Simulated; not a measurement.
# NiTa2O2, a composed functional: a self-consistent calculation at fixed positions

Program: an electronic-structure code (development build), plane waves with its own PAW datasets. The cell is a known structure type with other elements put in, at an estimated volume. It was generated, and needn't be a real material.

## Input

Lengths are in Å, energies in eV and positions fractional. Keys for the starting density, mixing and convergence are left out.

```yaml
crystal:
  lattice:
    - [0.0, 2.989473, 0.0]
    - [4.026483, 0.0, 0.0]
    - [2.013241, 1.494736, -4.8548]
  atoms:
    - { symbol: Ni, position: [0.0, 0.5, 0.0], spin: 2.0 }
    - { symbol: Ta, position: [0.293, 0.793, 0.414], spin: 0.0 }
    - { symbol: Ta, position: [0.707, 0.207, 0.586], spin: 0.0 }
    - { symbol: O, position: [0.356, 0.356, 0.288], spin: 0.0 }
    - { symbol: O, position: [0.644, 0.644, 0.712], spin: 0.0 }
kpoints:
  mp_grid: { grid: [6, 5, 4], shift: [0, 0, 0] }
magnetization:
  spin_polarized: true
scf:
  occupations: { method: fermi_dirac }
hamiltonian:
  pseudopotentials: { kind: paw }
  xc: { exchange: pbesol, correlation: pbesol, exx: { coeff: 0.234 } }
basis:
  ecutwfc: 420
```

## Result

- Free energy: -26609.9511 eV per cell, -5321.9902 eV per atom (its zero depends on the PAW datasets)
- Energy extrapolated to zero smearing: -26609.9409 eV per cell
- Valence electrons: 56
- k-points at the start of the run: 62
- Spin: collinear
- Total spin moment of the cell: about 1.5 μB

Electrons near each atom are the smooth valence density's integral over a sphere (radii in Å: Ni 1.38, Ta 1.40, O 0.95). The spheres may overlap, only waves up to 11 Å⁻¹ are summed, and the values aren't ionic charges. The spin moments are the program's own, from other spheres that don't overlap.

| Atom | Electrons | Spin moment, μB |
|---|---|---|
| Ni 1 | 17.75 | 1.16 |
| Ta 2 | 11.96 | 0.04 |
| Ta 3 | 11.96 | 0.04 |
| O 4 | 5.92 | 0.07 |
| O 5 | 5.92 | 0.07 |

Long-wave Fourier components of the smooth valence density, as its integral over the cell times exp(-iG·r), in electrons:

| h k l | d, Å | Re | Im |
|---|---|---|---|
| 0 0 1 | 4.855 | -3.33 | 0.00 |
| 0 1 1 | 3.719 | -16.4 | 0.00 |
| 0 1 0 | 3.719 | -16.4 | 0.00 |
| 1 0 0 | 2.857 | 4.97 | 0.00 |
| 1 0 1 | 2.857 | 4.97 | 0.00 |
| 0 1 2 | 2.523 | -13.0 | 0.00 |
| 0 1 -1 | 2.523 | -13.0 | 0.00 |
| 0 0 2 | 2.427 | 10.5 | 0.00 |
| 1 1 1 | 2.400 | -14.0 | 0.00 |
| 1 -1 0 | 2.400 | -14.0 | 0.00 |
| 1 0 -1 | 2.196 | 23.5 | 0.00 |
| 1 0 2 | 2.196 | 23.5 | 0.00 |
| 1 1 0 | 2.152 | -5.86 | 0.00 |
| 1 1 2 | 2.152 | -5.86 | 0.00 |

This state isn't known to be the ground state.
